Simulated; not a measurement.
# Ti2Se4, PBE with spin-orbit coupling: a self-consistent calculation at fixed positions

Program: an electronic-structure code (development build), plane waves with its own PAW datasets. The cell is a known structure type with other elements put in, then strained and with its atoms displaced. It was generated, and needn't be a real material.

## Input

Lengths are in Å, energies in eV and positions fractional. Keys for the starting density, mixing and convergence are left out.

```yaml
crystal:
  lattice:
    - [1.719931, 2.947325, 0.011595]
    - [-1.730595, 2.953482, 0.042597]
    - [-0.121864, 0.122985, 13.470828]
  atoms:
    - { symbol: Ti, position: [0.440845, 0.275476, 0.241351] }
    - { symbol: Ti, position: [0.723707, 0.649359, 0.759493] }
    - { symbol: Se, position: [0.337418, 0.374366, 0.646069] }
    - { symbol: Se, position: [0.701826, 0.718837, 0.127373] }
    - { symbol: Se, position: [0.261361, 0.341794, 0.886329] }
    - { symbol: Se, position: [0.729141, 0.621265, 0.386958] }
kpoints:
  mp_grid: { grid: [6, 6, 2], shift: [0.5, 0.0, 0.5] }
magnetization:
  noncollinear: true
  spin_orbit: true
scf:
  occupations: { method: cold, width: 0.0303 }
hamiltonian:
  pseudopotentials: { kind: paw_fr }
  xc: pbe
basis:
  ecutwfc: 420
```

## Result

- Free energy: -26881.5015 eV per cell, -4480.2503 eV per atom (its zero depends on the PAW datasets)
- Energy extrapolated to zero smearing: -26881.5012 eV per cell
- Valence electrons: 88
- k-points at the start of the run: 36
- Spin: spinor wavefunctions, with every site's spin moment under 0.01 μB

Electrons near each atom are the smooth valence density's integral over a sphere (radii in Å: Ti 1.40, Se 1.40). The spheres may overlap, only waves up to 11 Å⁻¹ are summed, and the values aren't ionic charges.

| Atom | Electrons |
|---|---|
| Ti 1 | 10.94 |
| Ti 2 | 11.11 |
| Se 3 | 15.12 |
| Se 4 | 15.15 |
| Se 5 | 15.04 |
| Se 6 | 14.83 |

Long-wave Fourier components of the smooth valence density, as its integral over the cell times exp(-iG·r), in electrons:

| h k l | d, Å | Re | Im |
|---|---|---|---|
| 0 0 1 | 13.467 | 2.66 | 1.25 |
| 0 0 2 | 6.734 | -21.0 | 0.34 |
| 0 0 3 | 4.489 | -0.80 | -3.98 |
| 0 0 4 | 3.367 | -28.7 | 13.2 |
| 0 1 0 | 2.983 | -29.0 | 0.01 |
| 1 0 0 | 2.974 | -19.0 | 5.55 |
| 1 1 0 | 2.950 | -33.6 | 5.03 |
| 0 1 1 | 2.927 | 15.8 | -6.93 |
| 1 0 -1 | 2.908 | -17.7 | -6.90 |
| 1 0 1 | 2.900 | 20.1 | 0.64 |
| 0 1 -1 | 2.897 | -7.28 | 5.92 |
| 1 1 1 | 2.893 | -16.8 | 1.36 |
| 1 1 -1 | 2.871 | 2.70 | 1.82 |
| 0 1 2 | 2.752 | 8.37 | -1.67 |

This state isn't known to be the ground state.
